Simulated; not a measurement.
# SnLiPd2, PBE: a self-consistent calculation at fixed positions

Program: an electronic-structure code (development build), plane waves with its own PAW datasets. The cell is disordered. It was generated, and needn't be a real material.

## Input

Lengths are in Å, energies in eV and positions fractional. Keys for the starting density, mixing and convergence are left out.

```yaml
crystal:
  lattice:
    - [4.052983, 0.32182, -0.865742]
    - [0.431849, 4.33395, -0.543641]
    - [-0.792877, -0.189305, 3.914238]
  atoms:
    - { symbol: Sn, position: [0.631704, 0.303898, 0.750772] }
    - { symbol: Li, position: [0.499691, 0.866506, 0.979566] }
    - { symbol: Pd, position: [0.942046, 0.639477, 0.559501] }
    - { symbol: Pd, position: [0.088777, 0.062026, 0.31312] }
kpoints:
  mp_grid: { grid: [5, 4, 5], shift: [0.0, 0.0, 0.5] }
magnetization:
  spin_polarized: false
scf:
  occupations: { method: fermi_dirac }
  lower_state_search: "off"
hamiltonian:
  pseudopotentials: { kind: paw }
  xc: pbe
basis:
  ecutwfc: 420
```

## Result

- Free energy: -20175.1730 eV per cell, -5043.7933 eV per atom (its zero depends on the PAW datasets)
- Energy extrapolated to zero smearing: -20175.1453 eV per cell
- Valence electrons: 53
- k-points at the start of the run: 51
- Spin: not polarised

Electrons near each atom are the smooth valence density's integral over a sphere (radii in Å: Sn 1.40, Li 1.40, Pd 1.40). The spheres may overlap, only waves up to 11 Å⁻¹ are summed, and the values aren't ionic charges.

| Atom | Electrons |
|---|---|
| Sn 1 | 12.48 |
| Li 2 | 3.33 |
| Pd 3 | 17.43 |
| Pd 4 | 17.54 |

Long-wave Fourier components of the smooth valence density, as its integral over the cell times exp(-iG·r), in electrons:

| h k l | d, Å | Re | Im |
|---|---|---|---|
| 0 1 0 | 4.271 | 2.14 | -2.51 |
| 1 0 0 | 3.772 | 15.5 | 4.74 |
| 0 0 1 | 3.636 | -15.3 | 2.29 |
| 1 0 -1 | 3.318 | -2.74 | 10.2 |
| 1 1 0 | 3.041 | 2.87 | -1.98 |
| 1 1 -1 | 2.973 | 19.3 | -0.29 |
| 0 1 -1 | 2.949 | 3.87 | 9.79 |
| 1 -1 0 | 2.653 | 2.36 | -16.7 |
| 0 1 1 | 2.618 | 3.64 | -18.0 |
| 1 -1 -1 | 2.369 | -9.19 | 22.6 |
| 1 0 1 | 2.231 | -21.6 | -9.11 |
| 0 2 0 | 2.135 | -0.23 | -8.68 |
| 1 2 -1 | 2.020 | -3.11 | 8.86 |
| 2 0 -1 | 2.014 | -2.28 | -0.85 |

This state isn't known to be the ground state.
